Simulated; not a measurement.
# CsGdS2, a composed functional: a self-consistent calculation at fixed positions

Program: an electronic-structure code (development build), plane waves with its own PAW datasets. The cell is a known structure type with other elements put in, at an estimated volume. It was generated, and needn't be a real material.

## Input

Lengths are in Å, energies in eV and positions fractional. Keys for the starting density, mixing and convergence are left out.

```yaml
crystal:
  lattice:
    - [4.095678, 0.0, 0.0]
    - [-2.047839, 3.546972, 0.0]
    - [-2.047839, 1.182327, 7.621688]
  atoms:
    - { symbol: Cs, position: [0.0, 0.0, 0.0] }
    - { symbol: Gd, position: [0.5, 0.5, 0.5] }
    - { symbol: S, position: [0.2324, 0.7676, 0.6972] }
    - { symbol: S, position: [0.7676, 0.2324, 0.3028] }
kpoints:
  mp_grid: { grid: [5, 5, 3], shift: [0.0, 0.0, 0.5] }
magnetization:
  spin_polarized: false
scf:
  occupations: { method: fermi_dirac, width: 0.0539 }
  lower_state_search: "off"
hamiltonian:
  pseudopotentials: { kind: paw }
  xc:
    exchange: { pbe: { weight: 1.0, kappa: 1.06, mu: 0.1918 } }
    correlation: pbe
basis:
  ecutwfc: 420
```

## Result

- Free energy: -16746.0185 eV per cell, -4186.5046 eV per atom (its zero depends on the PAW datasets)
- Energy extrapolated to zero smearing: -16745.8469 eV per cell
- Valence electrons: 39
- k-points at the start of the run: 24
- Spin: not polarised

Electrons near each atom are the smooth valence density's integral over a sphere (radii in Å: Cs 1.40, Gd 1.40, S 1.32). The spheres may overlap, only waves up to 11 Å⁻¹ are summed, and the values aren't ionic charges.

| Atom | Electrons |
|---|---|
| Cs 1 | 6.74 |
| Gd 2 | 15.79 |
| S 3 | 5.36 |
| S 4 | 5.36 |

Long-wave Fourier components of the smooth valence density, as its integral over the cell times exp(-iG·r), in electrons:

| h k l | d, Å | Re | Im |
|---|---|---|---|
| 0 0 1 | 7.622 | -12.3 | 0.00 |
| 0 0 2 | 3.811 | 11.0 | 0.00 |
| 0 1 0 | 3.505 | -7.05 | 0.00 |
| 1 0 0 | 3.505 | -7.05 | 0.00 |
| 1 -1 -1 | 3.505 | -7.05 | 0.00 |
| 0 1 1 | 3.388 | 8.94 | 0.00 |
| 1 -1 0 | 3.388 | 8.94 | 0.00 |
| 1 0 -1 | 3.388 | 8.94 | 0.00 |
| 0 1 -1 | 3.014 | 18.5 | 0.00 |
| 1 0 1 | 3.014 | 18.5 | 0.00 |
| 1 -1 -2 | 3.014 | 18.5 | 0.00 |
| 0 1 2 | 2.803 | -4.87 | 0.00 |
| 1 0 -2 | 2.803 | -4.87 | 0.00 |
| 1 -1 1 | 2.803 | -4.87 | 0.00 |

This state isn't known to be the ground state.
